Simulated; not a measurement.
# As2Al2Ca, PBE: a self-consistent calculation at fixed positions

Program: an electronic-structure code (development build), plane waves with its own PAW datasets. The cell is a known structure type with other elements put in, at an estimated volume. It was generated, and needn't be a real material.

## Input

Lengths are in Å, energies in eV and positions fractional. Keys for the starting density, mixing and convergence are left out.

```yaml
crystal:
  lattice:
    - [2.515207, 4.35646, 0.0]
    - [-2.515207, 4.35646, 0.0]
    - [0.0, 0.0, 5.248402]
  atoms:
    - { symbol: As, position: [0.3333, 0.3334, 0.0976] }
    - { symbol: As, position: [0.6667, 0.6666, 0.9024] }
    - { symbol: Al, position: [0.3333, 0.3334, 0.4589] }
    - { symbol: Al, position: [0.6667, 0.6666, 0.5411] }
    - { symbol: Ca, position: [0.0, 0.0, 0.0] }
kpoints:
  mp_grid: { grid: [4, 4, 4], shift: [0.0, 0.0, 0.0] }
magnetization:
  spin_polarized: false
scf:
  occupations: { method: fermi_dirac }
  lower_state_search: "off"
hamiltonian:
  pseudopotentials: { kind: paw }
  xc: pbe
basis:
  ecutwfc: 420
```

## Result

- Free energy: -12599.6365 eV per cell, -2519.9273 eV per atom (its zero depends on the PAW datasets)
- Energy extrapolated to zero smearing: -12599.5702 eV per cell
- Valence electrons: 46
- k-points at the start of the run: 24
- Spin: not polarised

Electrons near each atom are the smooth valence density's integral over a sphere (radii in Å: As 1.40, Al 1.40, Ca 1.40). The spheres may overlap, only waves up to 11 Å⁻¹ are summed, and the values aren't ionic charges.

| Atom | Electrons |
|---|---|
| As 1 | 14.39 |
| As 2 | 14.39 |
| Al 3 | 2.69 |
| Al 4 | 2.69 |
| Ca 5 | 8.48 |

Long-wave Fourier components of the smooth valence density, as its integral over the cell times exp(-iG·r), in electrons:

| h k l | d, Å | Re | Im |
|---|---|---|---|
| 0 0 1 | 5.248 | 25.8 | 0.00 |
| 0 1 0 | 4.356 | -6.47 | 0.00 |
| 1 1 0 | 4.356 | -6.46 | 0.00 |
| 1 0 0 | 4.356 | -6.46 | 0.00 |
| 0 1 1 | 3.352 | -13.3 | 0.00 |
| 0 1 -1 | 3.352 | 9.25 | 0.00 |
| 1 1 1 | 3.352 | 9.26 | 0.00 |
| 1 1 -1 | 3.352 | -13.3 | 0.00 |
| 1 0 1 | 3.352 | -13.3 | 0.00 |
| 1 0 -1 | 3.352 | 9.26 | 0.00 |
| 0 0 2 | 2.624 | 11.2 | 0.00 |
| 1 2 0 | 2.515 | 22.7 | 0.00 |
| 1 -1 0 | 2.515 | 22.7 | 0.00 |
| 2 1 0 | 2.515 | 22.7 | 0.00 |

This state isn't known to be the ground state.
